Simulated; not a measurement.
# SiBa2Cu2S5, LDA: a self-consistent calculation at fixed positions

Program: an electronic-structure code (development build), plane waves with its own PAW datasets. The cell is a known structure type with other elements put in, at an estimated volume. It was generated, and needn't be a real material.

## Input

Lengths are in Å, energies in eV and positions fractional. Keys for the starting density, mixing and convergence are left out.

```yaml
crystal:
  lattice:
    - [0.0, 4.014415, 0.0]
    - [6.613607, -2.007208, 0.0]
    - [-2.629457, 2.007208, -8.208313]
  atoms:
    - { symbol: Si, position: [0.0, 0.0, 0.0] }
    - { symbol: Ba, position: [0.17549, 0.65858, 0.3076] }
    - { symbol: Ba, position: [0.82451, 0.34142, 0.6924] }
    - { symbol: Cu, position: [0.55513, 0.81054, 0.70028] }
    - { symbol: Cu, position: [0.44487, 0.18946, 0.29972] }
    - { symbol: S, position: [0.14893, 0.9839, 0.68604] }
    - { symbol: S, position: [0.85107, 0.0161, 0.31396] }
    - { symbol: S, position: [0.38445, 0.70392, 0.93502] }
    - { symbol: S, position: [0.61555, 0.29608, 0.06498] }
    - { symbol: S, position: [0.5, 0.5, 0.5] }
kpoints:
  mp_grid: { grid: [5, 3, 3], shift: [0.5, 0.5, 0.5] }
magnetization:
  spin_polarized: false
scf:
  occupations: { method: fermi_dirac }
  lower_state_search: "off"
hamiltonian:
  pseudopotentials: { kind: paw }
  xc: lda
basis:
  ecutwfc: 420
```

## Result

- Free energy: -29636.3224 eV per cell, -2963.6322 eV per atom (its zero depends on the PAW datasets)
- Energy extrapolated to zero smearing: -29636.2055 eV per cell
- Valence electrons: 92
- k-points at the start of the run: 23
- Spin: not polarised

Electrons near each atom are the smooth valence density's integral over a sphere (radii in Å: Si 1.40, Ba 1.40, Cu 1.40, S 1.32). The spheres may overlap, only waves up to 11 Å⁻¹ are summed, and the values aren't ionic charges.

| Atom | Electrons |
|---|---|
| Si 1 | 2.75 |
| Ba 2 | 7.40 |
| Ba 3 | 7.40 |
| Cu 4 | 18.77 |
| Cu 5 | 18.77 |
| S 6 | 5.32 |
| S 7 | 5.32 |
| S 8 | 5.21 |
| S 9 | 5.21 |
| S 10 | 5.50 |

Long-wave Fourier components of the smooth valence density, as its integral over the cell times exp(-iG·r), in electrons:

| h k l | d, Å | Re | Im |
|---|---|---|---|
| 0 0 1 | 8.208 | -13.6 | 0.00 |
| 0 1 0 | 6.298 | 9.93 | 0.00 |
| 0 1 -1 | 5.950 | 24.4 | 0.00 |
| 0 1 1 | 4.391 | -24.8 | 0.00 |
| 0 0 2 | 4.104 | -28.6 | 0.00 |
| 0 1 -2 | 4.050 | -21.3 | 0.00 |
| 1 0 0 | 3.804 | -28.7 | 0.00 |
| 1 -1 1 | 3.804 | -28.7 | 0.00 |
| 1 0 1 | 3.651 | -4.69 | 0.00 |
| 1 -1 0 | 3.651 | -4.69 | 0.00 |
| 0 2 -1 | 3.296 | 25.4 | 0.00 |
| 1 0 -1 | 3.281 | 16.5 | 0.00 |
| 1 -1 2 | 3.281 | 16.5 | 0.00 |
| 0 2 0 | 3.149 | -19.8 | 0.00 |

This state isn't known to be the ground state.
